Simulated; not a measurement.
# Pt3Lu, a composed functional: a self-consistent calculation at fixed positions

Program: an electronic-structure code (development build), plane waves with its own PAW datasets. The cell is a known structure type with other elements put in, at an estimated volume, with no exact symmetry. It was generated, and needn't be a real material.

## Input

Lengths are in Å, energies in eV and positions fractional. Keys for the starting density, mixing and convergence are left out.

```yaml
crystal:
  lattice:
    - [4.12039312, -0.03001327, -0.06109405]
    - [-0.03001327, 4.2536075, 0.1764752]
    - [-0.06109405, 0.1764752, 4.18447866]
  atoms:
    - { symbol: Pt, position: [0.006198, 0.461358, 0.478182] }
    - { symbol: Pt, position: [0.528488, 0.038949, 0.457216] }
    - { symbol: Pt, position: [0.518476, 0.518293, 0.998126] }
    - { symbol: Lu, position: [0.99507, 0.001653, 0.940486] }
kpoints:
  mp_grid: { grid: [5, 4, 4], shift: [0.5, 0.5, 0.0] }
magnetization:
  spin_polarized: false
scf:
  occupations: { method: gaussian, width: 0.1155 }
  lower_state_search: "off"
hamiltonian:
  pseudopotentials: { kind: paw }
  xc: { exchange: { rpw86: 0.23, b88: 0.77 }, correlation: pbe }
basis:
  ecutwfc: 420
```

## Result

- Free energy: -52494.8443 eV per cell, -13123.7111 eV per atom (its zero depends on the PAW datasets)
- Energy extrapolated to zero smearing: -52494.8302 eV per cell
- Valence electrons: 79
- k-points at the start of the run: 40
- Spin: not polarised

Electrons near each atom are the smooth valence density's integral over a sphere (radii in Å: Pt 1.40, Lu 1.40). The spheres may overlap, only waves up to 11 Å⁻¹ are summed, and the values aren't ionic charges.

| Atom | Electrons |
|---|---|
| Pt 1 | 16.97 |
| Pt 2 | 16.98 |
| Pt 3 | 16.92 |
| Lu 4 | 23.05 |

Long-wave Fourier components of the smooth valence density, as its integral over the cell times exp(-iG·r), in electrons:

| h k l | d, Å | Re | Im |
|---|---|---|---|
| 0 1 0 | 4.242 | 6.48 | -5.30 |
| 0 0 1 | 4.172 | 5.60 | 2.02 |
| 1 0 0 | 4.119 | 6.66 | 4.12 |
| 0 1 1 | 3.107 | 4.46 | 11.3 |
| 1 0 -1 | 2.974 | 4.51 | -7.16 |
| 1 -1 0 | 2.974 | 6.77 | 3.04 |
| 1 1 0 | 2.937 | 7.19 | 0.12 |
| 1 0 1 | 2.890 | 5.02 | 7.65 |
| 0 1 -1 | 2.858 | 6.42 | 1.26 |
| 1 -1 -1 | 2.517 | 40.3 | -10.6 |
| 1 1 1 | 2.445 | 38.9 | 5.43 |
| 1 1 -1 | 2.361 | 36.2 | -11.7 |
| 1 -1 1 | 2.336 | 37.0 | 7.37 |
| 0 2 0 | 2.121 | 32.5 | -1.92 |

This state isn't known to be the ground state.
